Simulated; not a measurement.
# Zr6In2Co, r2SCAN: a self-consistent calculation at fixed positions

Program: an electronic-structure code (development build), plane waves with its own PAW datasets. The cell is a known structure type with other elements put in, then strained and with its atoms displaced. It was generated, and needn't be a real material.

## Input

Lengths are in Å, energies in eV and positions fractional. Keys for the starting density, mixing and convergence are left out.

```yaml
crystal:
  lattice:
    - [8.287432, -0.027546, -0.051304]
    - [-4.167571, 7.279854, 0.033856]
    - [-0.021765, 0.004019, 3.537368]
  atoms:
    - { symbol: Zr, position: [0.245532, 0.968032, 0.417012] }
    - { symbol: Zr, position: [0.756415, 0.74987, 0.550195] }
    - { symbol: Zr, position: [0.988438, 0.251434, 0.471327] }
    - { symbol: In, position: [0.325113, 0.646734, 0.503424] }
    - { symbol: In, position: [0.693468, 0.325791, 0.502827] }
    - { symbol: Co, position: [0.96721, 0.965707, 0.012578] }
    - { symbol: Zr, position: [0.589213, 0.978126, 0.033168] }
    - { symbol: Zr, position: [0.385795, 0.397713, 0.082625] }
    - { symbol: Zr, position: [0.988588, 0.617623, 0.933266] }
kpoints:
  mp_grid: { grid: [3, 3, 5], shift: [0.0, 0.0, 0.0] }
magnetization:
  spin_polarized: false
scf:
  occupations: { method: fermi_dirac }
  lower_state_search: "off"
hamiltonian:
  pseudopotentials: { kind: paw }
  xc: r2scan
basis:
  ecutwfc: 500
```

## Result

- Free energy: -41525.9201 eV per cell, -4613.9911 eV per atom (its zero depends on the PAW datasets)
- Energy extrapolated to zero smearing: -41525.7455 eV per cell
- Valence electrons: 115
- k-points at the start of the run: 23
- Spin: not polarised

Electrons near each atom are the smooth valence density's integral over a sphere (radii in Å: Zr 1.40, In 1.40, Co 1.39). The spheres may overlap, only waves up to 11 Å⁻¹ are summed, and the values aren't ionic charges.

| Atom | Electrons |
|---|---|
| Zr 1 | 9.87 |
| Zr 2 | 10.04 |
| Zr 3 | 9.84 |
| In 4 | 11.68 |
| In 5 | 11.65 |
| Co 6 | 16.73 |
| Zr 7 | 9.84 |
| Zr 8 | 9.80 |
| Zr 9 | 9.92 |

Long-wave Fourier components of the smooth valence density, as its integral over the cell times exp(-iG·r), in electrons:

| h k l | d, Å | Re | Im |
|---|---|---|---|
| 0 1 0 | 7.266 | 7.71 | 6.69 |
| 1 -1 0 | 7.219 | 6.14 | 1.35 |
| 1 0 0 | 7.178 | 11.2 | 4.02 |
| 1 -2 0 | 4.194 | 9.50 | -5.57 |
| 1 1 0 | 4.170 | 14.6 | 7.15 |
| 2 -1 0 | 4.143 | 15.9 | -3.45 |
| 0 2 0 | 3.633 | 6.77 | 9.14 |
| 2 -2 0 | 3.610 | 8.74 | 3.50 |
| 2 0 0 | 3.589 | 4.65 | 9.77 |
| 0 0 1 | 3.537 | -4.13 | -5.30 |
| 1 -1 -1 | 3.191 | 13.1 | 0.70 |
| 1 0 -1 | 3.185 | 15.3 | -2.30 |
| 0 1 1 | 3.183 | 7.92 | -0.82 |
| 0 1 -1 | 3.178 | 19.0 | 8.96 |

This state isn't known to be the ground state.
